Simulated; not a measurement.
# P4Ni4Eu2, PBE: a self-consistent calculation at fixed positions

Program: an electronic-structure code (development build), plane waves with its own PAW datasets. The cell is strained, with displaced atoms. It was generated, and needn't be a real material.

## Input

Lengths are in Å, energies in eV and positions fractional. Keys for the starting density, mixing and convergence are left out.

```yaml
crystal:
  lattice:
    - [-2.00813, 2.064618, 4.788476]
    - [3.961376, -0.021354, -0.013945]
    - [1.965422, 6.002838, -4.726798]
  atoms:
    - { symbol: P, position: [0.118208, 0.479471, 0.298347] }
    - { symbol: P, position: [0.544829, 0.395318, 0.788663] }
    - { symbol: P, position: [0.42212, 0.644787, 0.169879] }
    - { symbol: P, position: [0.93153, 0.598148, 0.66449] }
    - { symbol: Ni, position: [0.14205, 0.136457, 0.650366] }
    - { symbol: Ni, position: [0.627281, 0.20779, 0.117511] }
    - { symbol: Ni, position: [0.370593, 0.811726, 0.859581] }
    - { symbol: Ni, position: [0.839137, 0.739449, 0.362378] }
    - { symbol: Eu, position: [0.949531, 0.970797, 0.011892] }
    - { symbol: Eu, position: [0.528667, 0.977459, 0.489235] }
kpoints:
  mp_grid: { grid: [4, 5, 3], shift: [0.0, 0.0, 0.0] }
magnetization:
  spin_polarized: false
scf:
  occupations: { method: fermi_dirac }
  lower_state_search: "off"
hamiltonian:
  pseudopotentials: { kind: paw }
  xc: pbe
basis:
  ecutwfc: 420
```

## Result

- Free energy: -43908.8534 eV per cell, -4390.8853 eV per atom (its zero depends on the PAW datasets)
- Energy extrapolated to zero smearing: -43908.0167 eV per cell
- Valence electrons: 126
- k-points at the start of the run: 31
- Spin: not polarised

Electrons near each atom are the smooth valence density's integral over a sphere (radii in Å: P 1.39, Ni 1.38, Eu 1.40). The spheres may overlap, only waves up to 11 Å⁻¹ are summed, and the values aren't ionic charges.

| Atom | Electrons |
|---|---|
| P 1 | 4.91 |
| P 2 | 5.03 |
| P 3 | 5.24 |
| P 4 | 5.09 |
| Ni 5 | 18.27 |
| Ni 6 | 17.97 |
| Ni 7 | 18.16 |
| Ni 8 | 17.93 |
| Eu 9 | 14.85 |
| Eu 10 | 14.90 |

Long-wave Fourier components of the smooth valence density, as the integral over the cell of the density times exp(-iG·r), in electrons:

| h k l | d, Å | Re | Im |
|---|---|---|---|
| 0 0 1 | 7.388 | 2.00 | 0.38 |
| 1 0 0 | 5.029 | -4.80 | 6.01 |
| 1 0 -1 | 4.766 | -37.6 | 0.43 |
| 1 0 1 | 3.735 | 24.4 | 1.06 |
| 0 0 2 | 3.694 | 7.06 | -1.57 |
| 1 -1 -1 | 3.667 | -4.44 | 0.83 |
| 0 1 0 | 3.649 | 32.4 | 8.29 |
| 1 -1 0 | 3.518 | -0.43 | -5.76 |
| 0 1 1 | 3.482 | 3.80 | 4.21 |
| 1 0 -2 | 3.427 | -1.44 | 14.6 |
| 0 1 -1 | 3.096 | 0.08 | -12.6 |
| 1 -1 -2 | 3.092 | 0.18 | 9.19 |
| 1 -1 1 | 2.841 | -20.9 | 4.47 |
| 0 1 2 | 2.811 | -27.0 | -7.02 |

This state isn't known to be the ground state. Spin polarisation was switched off, and a magnetic state may lie much lower.
